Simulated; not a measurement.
# Sr9S3Sn3, PBE: a self-consistent calculation at fixed positions

Program: an electronic-structure code (development build), plane waves with its own PAW datasets. The cell is a slab in vacuum. It was generated, and needn't be a real material.

## Input

Lengths are in Å, energies in eV and positions fractional. Keys for the starting density, mixing and convergence are left out.

```yaml
crystal:
  lattice:
    - [5.299454, 0.0, 0.0]
    - [-0.089701, 5.241325, 0.0]
    - [0.0, 0.0, 31.10409464]
  atoms:
    - { symbol: Sr, position: [0.946406, 0.485805, 0.36754931] }
    - { symbol: Sr, position: [0.994468, 0.463154, 0.5426621] }
    - { symbol: Sr, position: [0.946195, 0.516728, 0.71836518] }
    - { symbol: Sr, position: [0.496742, 0.96697, 0.37756652] }
    - { symbol: Sr, position: [0.463173, 0.976591, 0.53885996] }
    - { symbol: Sr, position: [0.480017, 0.958534, 0.71894173] }
    - { symbol: Sr, position: [0.45602, 0.459255, 0.28001192] }
    - { symbol: Sr, position: [0.475293, 0.466696, 0.45044602] }
    - { symbol: Sr, position: [0.477153, 0.500519, 0.63751267] }
    - { symbol: S, position: [0.507065, 0.482787, 0.3671547] }
    - { symbol: S, position: [0.463683, 0.478878, 0.54749523] }
    - { symbol: S, position: [0.470217, 0.453856, 0.72048134] }
    - { symbol: Sn, position: [0.025143, 5.1e-05, 0.27951866] }
    - { symbol: Sn, position: [0.987657, 0.971998, 0.45400476] }
    - { symbol: Sn, position: [0.0092, 0.987787, 0.63162105] }
kpoints:
  mp_grid: { grid: [4, 4, 1], shift: [0.5, 0.5, 0.0] }
magnetization:
  spin_polarized: false
scf:
  occupations: { method: fermi_dirac }
hamiltonian:
  pseudopotentials: { kind: paw }
  xc: pbe
basis:
  ecutwfc: 420
efield:
  axis: 3
  dipole_correction: true
```

## Result

- Free energy: -52687.0169 eV per cell, -3512.4678 eV per atom (its zero depends on the PAW datasets)
- Energy extrapolated to zero smearing: -52686.8759 eV per cell
- Valence electrons: 150
- k-points at the start of the run: 8
- Spin: not polarised

Electrons near each atom are the smooth valence density's integral over a sphere (radii in Å: Sr 1.40, S 1.32, Sn 1.40). The spheres may overlap, only waves up to 11 Å⁻¹ are summed, and the values aren't ionic charges.

| Atom | Electrons |
|---|---|
| Sr 1 | 8.28 |
| Sr 2 | 8.17 |
| Sr 3 | 8.16 |
| Sr 4 | 8.19 |
| Sr 5 | 8.16 |
| Sr 6 | 8.18 |
| Sr 7 | 8.02 |
| Sr 8 | 8.13 |
| Sr 9 | 8.14 |
| S 10 | 5.79 |
| S 11 | 5.65 |
| S 12 | 5.66 |
| Sn 13 | 12.13 |
| Sn 14 | 12.22 |
| Sn 15 | 12.18 |

Long-wave Fourier components of the smooth valence density, as its integral over the cell times exp(-iG·r), in electrons:

| h k l | d, Å | Re | Im |
|---|---|---|---|
| 0 0 1 | 31.104 | -90.6 | 0.78 |
| 0 0 2 | 15.552 | -7.82 | 1.20 |
| 0 0 3 | 10.368 | 30.9 | -4.02 |
| 0 0 4 | 7.776 | 7.33 | 4.25 |
| 0 0 5 | 6.221 | -17.7 | -1.37 |
| 1 0 0 | 5.299 | -1.29 | -5.13 |
| 0 1 0 | 5.241 | -0.90 | 0.01 |
| 1 0 1 | 5.223 | 0.13 | -2.44 |
| 1 0 -1 | 5.223 | 1.40 | 7.75 |
| 0 0 6 | 5.184 | -11.2 | -2.63 |
| 0 1 1 | 5.168 | -2.96 | -5.09 |
| 0 1 -1 | 5.168 | 3.09 | 4.72 |
| 1 0 2 | 5.016 | -3.37 | -1.26 |
| 1 0 -2 | 5.016 | 3.72 | 2.45 |

This state isn't known to be the ground state.
